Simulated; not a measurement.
# LuB2Co2, PBE: a self-consistent calculation at fixed positions

Program: an electronic-structure code (development build), plane waves with its own PAW datasets. The cell is a known structure type with other elements put in, then strained and with its atoms displaced. It was generated, and needn't be a real material.

## Input

Lengths are in Å, energies in eV and positions fractional. Keys for the starting density, mixing and convergence are left out.

```yaml
crystal:
  lattice:
    - [-0.021547, 3.612635, 0.001209]
    - [3.66274, -0.021547, 0.013598]
    - [1.805115, 1.794167, -4.189579]
  atoms:
    - { symbol: Lu, position: [0.002259, 0.002097, 0.99361] }
    - { symbol: B, position: [0.376227, 0.375034, 0.254767] }
    - { symbol: B, position: [0.636355, 0.625972, 0.747361] }
    - { symbol: Co, position: [0.751861, 0.243959, 0.50539] }
    - { symbol: Co, position: [0.255399, 0.74827, 0.496636] }
kpoints:
  mp_grid: { grid: [5, 5, 4], shift: [0.5, 0.5, 0.5] }
magnetization:
  spin_polarized: false
scf:
  occupations: { method: fermi_dirac }
  lower_state_search: "off"
hamiltonian:
  pseudopotentials: { kind: paw }
  xc: pbe
basis:
  ecutwfc: 420
```

## Result

- Free energy: -25299.2416 eV per cell, -5059.8483 eV per atom (its zero depends on the PAW datasets)
- Energy extrapolated to zero smearing: -25299.2101 eV per cell
- Valence electrons: 65
- k-points at the start of the run: 50
- Spin: not polarised

Electrons near each atom are the smooth valence density's integral over a sphere (radii in Å: Lu 1.40, B 1.15, Co 1.39). The spheres may overlap, only waves up to 11 Å⁻¹ are summed, and the values aren't ionic charges.

| Atom | Electrons |
|---|---|
| Lu 1 | 23.08 |
| B 2 | 2.90 |
| B 3 | 2.91 |
| Co 4 | 17.42 |
| Co 5 | 17.41 |

Long-wave Fourier components of the smooth valence density, as its integral over the cell times exp(-iG·r), in electrons:

| h k l | d, Å | Re | Im |
|---|---|---|---|
| 0 0 1 | 4.197 | -8.83 | 1.00 |
| 0 1 0 | 3.366 | 16.4 | -0.22 |
| 0 1 1 | 3.348 | 16.4 | 0.52 |
| 1 0 0 | 3.319 | 15.7 | -0.16 |
| 1 0 1 | 3.317 | 15.5 | 0.59 |
| 1 -1 0 | 2.587 | -5.43 | 1.01 |
| 1 1 1 | 2.557 | -5.47 | 0.20 |
| 0 1 -1 | 2.231 | 14.1 | -0.76 |
| 0 1 2 | 2.216 | 14.0 | 0.89 |
| 1 0 -1 | 2.213 | 15.6 | -0.80 |
| 1 0 2 | 2.211 | 15.7 | 0.82 |
| 1 -1 1 | 2.207 | 34.4 | -0.57 |
| 1 -1 -1 | 2.198 | 34.2 | -1.40 |
| 1 1 0 | 2.189 | 34.1 | -0.33 |

This state isn't known to be the ground state.
